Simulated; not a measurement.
# IrAs, r2SCAN: a self-consistent calculation at fixed positions

Program: an electronic-structure code (development build), plane waves with its own PAW datasets. The cell is a known structure type with other elements put in, at an estimated volume. It was generated, and needn't be a real material.

## Input

Lengths are in Å, energies in eV and positions fractional. Keys for the starting density, mixing and convergence are left out.

```yaml
crystal:
  lattice:
    - [0.0, 2.69537389, 2.69537389]
    - [2.69537389, 0.0, 2.69537389]
    - [2.69537389, 2.69537389, 0.0]
  atoms:
    - { symbol: Ir, position: [0.0, 0.0, 0.0], spin: 1.0 }
    - { symbol: As, position: [0.5, 0.5, 0.5] }
kpoints:
  mp_grid: { grid: [6, 6, 6], shift: [0.0, 0.0, 0.0] }
magnetization:
  spin_polarized: true
scf:
  occupations: { method: gaussian, width: 0.0275 }
hamiltonian:
  pseudopotentials: { kind: paw }
  xc: r2scan
basis:
  ecutwfc: 500
```

## Result

- Free energy: -16812.3387 eV per cell, -8406.1693 eV per atom (its zero depends on the PAW datasets)
- Energy extrapolated to zero smearing: -16812.3384 eV per cell
- Valence electrons: 32
- k-points at the start of the run: 16
- Spin: collinear
- Total spin moment of the cell: about 0.0 μB

Electrons near each atom are the smooth valence density's integral over a sphere (radii in Å: Ir 1.40, As 1.40). The spheres may overlap, only waves up to 11 Å⁻¹ are summed, and the values aren't ionic charges. The spin moments are the program's own, from other spheres that don't overlap.

| Atom | Electrons | Spin moment, μB |
|---|---|---|
| Ir 1 | 15.81 | 0.02 |
| As 2 | 13.99 | 0.00 |

Long-wave Fourier components of the smooth valence density, as its integral over the cell times exp(-iG·r), in electrons:

| h k l | d, Å | Re | Im |
|---|---|---|---|
| 0 0 1 | 3.112 | 0.11 | 0.00 |
| 0 1 0 | 3.112 | 0.11 | 0.00 |
| 1 0 0 | 3.112 | 0.11 | 0.00 |
| 1 1 1 | 3.112 | 0.11 | 0.00 |
| 0 1 1 | 2.695 | 18.1 | 0.00 |
| 1 0 1 | 2.695 | 18.1 | 0.00 |
| 1 1 0 | 2.695 | 18.1 | 0.00 |
| 0 1 -1 | 1.906 | 12.0 | 0.00 |
| 1 0 -1 | 1.906 | 12.0 | 0.00 |
| 1 1 2 | 1.906 | 12.0 | 0.00 |
| 1 2 1 | 1.906 | 12.0 | 0.00 |
| 1 -1 0 | 1.906 | 12.0 | 0.00 |
| 2 1 1 | 1.906 | 12.0 | 0.00 |
| 0 1 2 | 1.625 | -2.04 | 0.00 |

This state isn't known to be the ground state.
